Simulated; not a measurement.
# F6NiCs2, PBE +U: a self-consistent calculation at fixed positions

Program: an electronic-structure code (development build), plane waves with its own PAW datasets. The cell is a known structure type with other elements put in, then strained and with its atoms displaced. It was generated, and needn't be a real material.

## Input

Lengths are in Å, energies in eV and positions fractional. Keys for the starting density, mixing and convergence are left out.

```yaml
crystal:
  lattice:
    - [-0.004894, 4.375183, 4.376392]
    - [4.38045, -0.002931, 4.374429]
    - [4.382876, 4.375646, -0.005357]
  atoms:
    - { symbol: F, position: [0.828218, 0.143407, 0.226305] }
    - { symbol: F, position: [0.24775, 0.76428, 0.205681] }
    - { symbol: F, position: [0.218498, 0.770889, 0.795902] }
    - { symbol: F, position: [0.823232, 0.180751, 0.764378] }
    - { symbol: F, position: [0.191482, 0.206175, 0.776663] }
    - { symbol: F, position: [0.78883, 0.832555, 0.195376] }
    - { symbol: Ni, position: [0.977702, 0.052675, 0.962122] }
    - { symbol: Cs, position: [0.273376, 0.221402, 0.254091] }
    - { symbol: Cs, position: [0.7174, 0.765224, 0.765898] }
kpoints:
  mp_grid: { grid: [4, 4, 4], shift: [0.5, 0.5, 0.5] }
magnetization:
  spin_polarized: true
scf:
  occupations: { method: fermi_dirac, width: 0.0541 }
hamiltonian:
  pseudopotentials: { kind: paw }
  xc: pbe
  hubbard:
    projectors: all-electron-ortho-atomic
    sites:
      - { species: Ni, l: d, u_eff: 6.15 }
      - { species: F, l: p, u_eff: 0.0 }
    v: [{ species: [Ni, F], l: [d, p], v: 1.51, r_cut: 1.891 }]
basis:
  ecutwfc: 420
```

## Result

- Free energy: -22029.3985 eV per cell, -2447.7109 eV per atom (its zero depends on the PAW datasets)
- Energy extrapolated to zero smearing: -22029.3985 eV per cell
- Valence electrons: 78
- k-points at the start of the run: 32
- Spin: collinear, with every site's spin moment under 0.01 μB

Electrons near each atom are the smooth valence density's integral over a sphere (radii in Å: F 0.96, Ni 1.38, Cs 1.40). The spheres may overlap, only waves up to 11 Å⁻¹ are summed, and the values aren't ionic charges.

| Atom | Electrons |
|---|---|
| F 1 | 6.76 |
| F 2 | 6.61 |
| F 3 | 6.63 |
| F 4 | 6.84 |
| F 5 | 6.81 |
| F 6 | 6.69 |
| Ni 7 | 20.81 |
| Cs 8 | 6.71 |
| Cs 9 | 6.72 |

Long-wave Fourier components of the smooth valence density, as the integral over the cell of the density times exp(-iG·r), in electrons:

| h k l | d, Å | Re | Im |
|---|---|---|---|
| 0 0 1 | 5.060 | 24.2 | 3.88 |
| 1 0 0 | 5.060 | 24.7 | 0.82 |
| 0 1 0 | 5.057 | 29.6 | -3.40 |
| 1 1 1 | 5.052 | 26.9 | 1.16 |
| 0 1 1 | 4.384 | 19.4 | -0.33 |
| 1 1 0 | 4.378 | 20.0 | -2.11 |
| 1 0 1 | 4.377 | 17.0 | 6.64 |
| 1 0 -1 | 3.100 | 11.4 | -3.24 |
| 1 -1 0 | 3.098 | 12.4 | 15.1 |
| 1 1 2 | 3.097 | 9.91 | 3.44 |
| 0 1 -1 | 3.096 | 9.33 | -1.90 |
| 1 2 1 | 3.095 | 14.4 | -3.10 |
| 2 1 1 | 3.094 | 12.3 | 2.80 |
| 1 -1 -1 | 2.644 | 10.2 | 4.48 |

This state isn't known to be the ground state.
